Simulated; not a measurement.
# Te5ClS3Cu5Fe2, a composed functional: a self-consistent calculation at fixed positions

Program: an electronic-structure code (development build), plane waves with its own PAW datasets. The cell is a stack of two films. It was generated, and needn't be a real material.

## Input

Lengths are in Å, energies in eV and positions fractional. Keys for the starting density, mixing and convergence are left out.

```yaml
crystal:
  lattice:
    - [5.750426, -0.010972, -0.049692]
    - [0.265157, 5.686014, -0.064723]
    - [-0.105609, -0.1328, 12.334812]
  atoms:
    - { symbol: Te, position: [0.31288, 0.941168, 0.152686] }
    - { symbol: Cl, position: [0.626868, 0.322258, 0.304916] }
    - { symbol: S, position: [0.013733, 0.665436, 0.251384] }
    - { symbol: S, position: [0.497684, 0.639536, 0.033897] }
    - { symbol: S, position: [0.018984, 0.134189, 0.031153] }
    - { symbol: Cu, position: [0.830576, 0.433754, 0.14197] }
    - { symbol: Cu, position: [0.277136, 0.516694, 0.381465] }
    - { symbol: Cu, position: [0.86902, 0.934306, 0.381768] }
    - { symbol: Cu, position: [0.598484, 0.920602, 0.606923] }
    - { symbol: Cu, position: [0.104974, 0.454677, 0.616506] }
    - { symbol: Fe, position: [0.110805, 0.965728, 0.868753] }
    - { symbol: Fe, position: [0.590703, 0.419202, 0.874792] }
    - { symbol: Te, position: [0.84455, 0.159907, 0.717255] }
    - { symbol: Te, position: [0.826889, 0.674667, 0.52964] }
    - { symbol: Te, position: [0.342835, 0.697538, 0.722719] }
    - { symbol: Te, position: [0.346463, 0.205133, 0.520203] }
kpoints:
  mp_grid: { grid: [3, 3, 2], shift: [0.0, 0.0, 0.0] }
magnetization:
  spin_polarized: false
scf:
  occupations: { method: fermi_dirac, width: 0.0121 }
  lower_state_search: "off"
hamiltonian:
  pseudopotentials: { kind: paw }
  xc:
    exchange: { pbe: { weight: 1.0, kappa: 1.073, mu: 0.123 } }
    correlation: pbe
basis:
  ecutwfc: 420
```

## Result

- Free energy: -79970.5664 eV per cell, -4998.1604 eV per atom (its zero depends on the PAW datasets)
- Energy extrapolated to zero smearing: -79970.5593 eV per cell
- Valence electrons: 232
- k-points at the start of the run: 10
- Spin: not polarised

Electrons near each atom are the smooth valence density's integral over a sphere (radii in Å: Te 1.40, Cl 1.28, S 1.32, Cu 1.40, Fe 1.40). The spheres may overlap, only waves up to 11 Å⁻¹ are summed, and the values aren't ionic charges.

| Atom | Electrons |
|---|---|
| Te 1 | 13.96 |
| Cl 2 | 6.18 |
| S 3 | 5.34 |
| S 4 | 5.24 |
| S 5 | 5.29 |
| Cu 6 | 18.50 |
| Cu 7 | 18.36 |
| Cu 8 | 18.36 |
| Cu 9 | 19.38 |
| Cu 10 | 19.23 |
| Fe 11 | 15.32 |
| Fe 12 | 15.09 |
| Te 13 | 14.12 |
| Te 14 | 14.55 |
| Te 15 | 14.17 |
| Te 16 | 14.29 |

Long-wave Fourier components of the smooth valence density, as its integral over the cell times exp(-iG·r), in electrons:

| h k l | d, Å | Re | Im |
|---|---|---|---|
| 0 0 1 | 12.331 | -41.1 | 15.0 |
| 0 0 2 | 6.166 | -0.62 | -19.3 |
| 1 0 0 | 5.744 | 10.1 | 0.33 |
| 0 1 0 | 5.686 | -9.26 | 5.58 |
| 1 0 -1 | 5.239 | -5.55 | 11.0 |
| 0 1 -1 | 5.206 | -0.76 | -20.5 |
| 1 0 1 | 5.175 | 1.86 | -6.90 |
| 0 1 1 | 5.121 | 3.95 | -0.96 |
| 1 0 -2 | 4.237 | -12.5 | -1.33 |
| 0 1 -2 | 4.226 | 0.11 | -5.31 |
| 1 0 2 | 4.169 | 3.80 | 1.04 |
| 0 1 2 | 4.135 | -0.72 | 3.93 |
| 1 1 0 | 4.134 | 9.11 | 3.94 |
| 0 0 3 | 4.110 | -6.74 | 1.87 |

This state isn't known to be the ground state.
